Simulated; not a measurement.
# Ge2IrRh2, r2SCAN: a self-consistent calculation at fixed positions

Program: an electronic-structure code (development build), plane waves with its own PAW datasets. The cell is a known structure type with other elements put in, at an estimated volume. It was generated, and needn't be a real material.

## Input

Lengths are in Å, energies in eV and positions fractional. Keys for the starting density, mixing and convergence are left out.

```yaml
crystal:
  lattice:
    - [0.0, 3.883088, 0.0]
    - [3.883088, 0.0, 0.0]
    - [1.941544, 1.941544, -4.810842]
  atoms:
    - { symbol: Ge, position: [0.375, 0.375, 0.25] }
    - { symbol: Ge, position: [0.625, 0.625, 0.75] }
    - { symbol: Ir, position: [0.0, 0.0, 0.0] }
    - { symbol: Rh, position: [0.75, 0.25, 0.5] }
    - { symbol: Rh, position: [0.25, 0.75, 0.5] }
kpoints:
  mp_grid: { grid: [5, 5, 4], shift: [0.5, 0.5, 0.0] }
magnetization:
  spin_polarized: false
scf:
  occupations: { method: fermi_dirac }
  lower_state_search: "off"
hamiltonian:
  pseudopotentials: { kind: paw }
  xc: r2scan
basis:
  ecutwfc: 500
```

## Result

- Free energy: -33383.9443 eV per cell, -6676.7889 eV per atom (its zero depends on the PAW datasets)
- Energy extrapolated to zero smearing: -33383.8880 eV per cell
- Valence electrons: 79
- k-points at the start of the run: 33
- Spin: not polarised

Electrons near each atom are the smooth valence density's integral over a sphere (radii in Å: Ge 1.40, Ir 1.40, Rh 1.40). The spheres may overlap, only waves up to 11 Å⁻¹ are summed, and the values aren't ionic charges.

| Atom | Electrons |
|---|---|
| Ge 1 | 13.93 |
| Ge 2 | 13.93 |
| Ir 3 | 15.67 |
| Rh 4 | 16.86 |
| Rh 5 | 16.86 |

Long-wave Fourier components of the smooth valence density, as its integral over the cell times exp(-iG·r), in electrons:

| h k l | d, Å | Re | Im |
|---|---|---|---|
| 0 0 1 | 4.811 | -14.4 | 0.00 |
| 0 1 0 | 3.601 | -3.34 | 0.00 |
| 0 1 1 | 3.601 | -3.34 | 0.00 |
| 1 0 0 | 3.601 | -3.34 | 0.00 |
| 1 0 1 | 3.601 | -3.34 | 0.00 |
| 1 1 1 | 2.746 | 7.52 | 0.00 |
| 1 -1 0 | 2.746 | 7.52 | 0.00 |
| 0 1 2 | 2.473 | 20.2 | 0.00 |
| 0 1 -1 | 2.473 | 20.2 | 0.00 |
| 1 0 2 | 2.473 | 20.2 | 0.00 |
| 1 0 -1 | 2.473 | 20.2 | 0.00 |
| 0 0 2 | 2.405 | 8.10 | 0.00 |
| 1 1 0 | 2.385 | 24.6 | 0.00 |
| 1 1 2 | 2.385 | 24.6 | 0.00 |

This state isn't known to be the ground state.
